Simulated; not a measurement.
# Mn4Ge4Tm4, PBE: a self-consistent calculation at fixed positions

Program: an electronic-structure code (development build), plane waves with its own PAW datasets. The cell matches entry 1533959 of the Crystallography Open Database, at 0.998 times its volume per atom.

## Input

Lengths are in Å, energies in eV and positions fractional. Keys for the starting density, mixing and convergence are left out.

```yaml
crystal:
  lattice:
    - [6.944766, 0.0, 0.0]
    - [0.0, 4.053828, 0.0]
    - [0.0, 0.0, 8.061085]
  atoms:
    - { symbol: Mn, position: [0.156, 0.25, 0.065] }
    - { symbol: Mn, position: [0.344, 0.75, 0.565] }
    - { symbol: Mn, position: [0.656, 0.25, 0.435] }
    - { symbol: Mn, position: [0.844, 0.75, 0.935] }
    - { symbol: Ge, position: [0.271, 0.25, 0.365] }
    - { symbol: Ge, position: [0.229, 0.75, 0.865] }
    - { symbol: Ge, position: [0.771, 0.25, 0.135] }
    - { symbol: Ge, position: [0.729, 0.75, 0.635] }
    - { symbol: Tm, position: [0.021, 0.25, 0.675] }
    - { symbol: Tm, position: [0.479, 0.75, 0.175] }
    - { symbol: Tm, position: [0.521, 0.25, 0.825] }
    - { symbol: Tm, position: [0.979, 0.75, 0.325] }
kpoints:
  mp_grid: { grid: [3, 5, 3], shift: [0.5, 0.0, 0.5] }
magnetization:
  spin_polarized: false
scf:
  occupations: { method: fermi_dirac }
  lower_state_search: "off"
hamiltonian:
  pseudopotentials: { kind: paw }
  xc: pbe
basis:
  ecutwfc: 420
```

## Result

- Free energy: -84422.2037 eV per cell, -7035.1836 eV per atom (its zero depends on the PAW datasets)
- Energy extrapolated to zero smearing: -84421.2433 eV per cell
- Valence electrons: 208
- k-points at the start of the run: 12
- Spin: not polarised

Electrons near each atom are the smooth valence density's integral over a sphere (radii in Å: Mn 1.40, Ge 1.40, Tm 1.40). The spheres may overlap, only waves up to 11 Å⁻¹ are summed, and the values aren't ionic charges.

| Atom | Electrons |
|---|---|
| Mn 1 | 14.35 |
| Mn 2 | 14.35 |
| Mn 3 | 14.35 |
| Mn 4 | 14.35 |
| Ge 5 | 13.09 |
| Ge 6 | 13.09 |
| Ge 7 | 13.09 |
| Ge 8 | 13.09 |
| Tm 9 | 20.92 |
| Tm 10 | 20.92 |
| Tm 11 | 20.92 |
| Tm 12 | 20.92 |

Long-wave Fourier components of the smooth valence density, as its integral over the cell times exp(-iG·r), in electrons:

| h k l | d, Å | Re | Im |
|---|---|---|---|
| 1 0 1 | 5.261 | -4.61 | 0.00 |
| 1 0 -1 | 5.261 | -4.61 | 0.00 |
| 0 0 2 | 4.030 | -15.3 | 0.00 |
| 0 1 1 | 3.622 | 11.4 | 0.00 |
| 0 1 -1 | 3.622 | -11.4 | 0.00 |
| 1 0 2 | 3.486 | 6.64 | 0.00 |
| 1 0 -2 | 3.486 | -6.64 | 0.00 |
| 2 0 0 | 3.472 | 8.00 | 0.00 |
| 1 1 1 | 3.211 | -2.82 | 0.00 |
| 1 1 -1 | 3.211 | -2.82 | 0.00 |
| 1 -1 1 | 3.211 | 2.82 | 0.00 |
| 1 -1 -1 | 3.211 | 2.82 | 0.00 |
| 2 0 1 | 3.189 | 7.19 | 0.00 |
| 2 0 -1 | 3.189 | -7.19 | 0.00 |

This state isn't known to be the ground state.
